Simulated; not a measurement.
# CaCe2C2O6, a composed functional: a self-consistent calculation at fixed positions

Program: an electronic-structure code (development build), plane waves with its own PAW datasets. The cell is a known structure type with other elements put in, at an estimated volume. It was generated, and needn't be a real material.

## Input

Lengths are in Å, energies in eV and positions fractional. Keys for the starting density, mixing and convergence are left out.

```yaml
crystal:
  lattice:
    - [2.62019231, 4.53830087, 0.0]
    - [-2.62019231, 4.53830087, 0.0]
    - [0.0, -3.02553358, 5.88325809]
  atoms:
    - { symbol: Ca, position: [0.0, 0.0, 0.0] }
    - { symbol: Ce, position: [0.213, 0.213, 0.639] }
    - { symbol: Ce, position: [0.787, 0.787, 0.361] }
    - { symbol: C, position: [0.586, 0.586, 0.758] }
    - { symbol: C, position: [0.414, 0.414, 0.242] }
    - { symbol: O, position: [0.724, 0.31, 0.758] }
    - { symbol: O, position: [0.724, 0.724, 0.758] }
    - { symbol: O, position: [0.31, 0.724, 0.758] }
    - { symbol: O, position: [0.276, 0.69, 0.242] }
    - { symbol: O, position: [0.69, 0.276, 0.242] }
    - { symbol: O, position: [0.276, 0.276, 0.242] }
kpoints:
  mp_grid: { grid: [4, 4, 3], shift: [0.0, 0.0, 0.5] }
magnetization:
  spin_polarized: false
scf:
  occupations: { method: fermi_dirac }
  lower_state_search: "off"
hamiltonian:
  pseudopotentials: { kind: paw }
  xc: { exchange: pbe, correlation: pbe }
basis:
  ecutwfc: 420
```

## Result

- Free energy: -18875.9158 eV per cell, -1715.9923 eV per atom (its zero depends on the PAW datasets)
- Energy extrapolated to zero smearing: -18875.6070 eV per cell
- Valence electrons: 78
- k-points at the start of the run: 17
- Spin: not polarised

Electrons near each atom are the smooth valence density's integral over a sphere (radii in Å: Ca 1.40, Ce 1.40, C 1.06, O 0.95). The spheres may overlap, only waves up to 11 Å⁻¹ are summed, and the values aren't ionic charges.

| Atom | Electrons |
|---|---|
| Ca 1 | 8.78 |
| Ce 2 | 9.50 |
| Ce 3 | 9.50 |
| C 4 | 6.46 |
| C 5 | 6.46 |
| O 6 | 6.04 |
| O 7 | 6.04 |
| O 8 | 6.04 |
| O 9 | 6.04 |
| O 10 | 6.04 |
| O 11 | 6.04 |

Long-wave Fourier components of the smooth valence density, as its integral over the cell times exp(-iG·r), in electrons:

| h k l | d, Å | Re | Im |
|---|---|---|---|
| 0 0 1 | 5.883 | -1.45 | 0.00 |
| 0 1 0 | 4.395 | -1.31 | 0.00 |
| 1 0 0 | 4.395 | -1.31 | 0.00 |
| 1 1 -1 | 4.395 | -1.31 | 0.00 |
| 0 1 -1 | 4.036 | 7.35 | 0.00 |
| 1 0 -1 | 4.036 | 7.35 | 0.00 |
| 1 1 0 | 4.036 | 7.35 | 0.00 |
| 1 1 -2 | 3.164 | -0.44 | 0.00 |
| 0 1 1 | 3.164 | -0.44 | 0.00 |
| 1 0 1 | 3.164 | -0.44 | 0.00 |
| 0 0 2 | 2.942 | -26.1 | 0.00 |
| 0 1 -2 | 2.786 | 23.1 | 0.00 |
| 1 0 -2 | 2.786 | 23.1 | 0.00 |
| 1 1 1 | 2.786 | 23.1 | 0.00 |

This state isn't known to be the ground state.
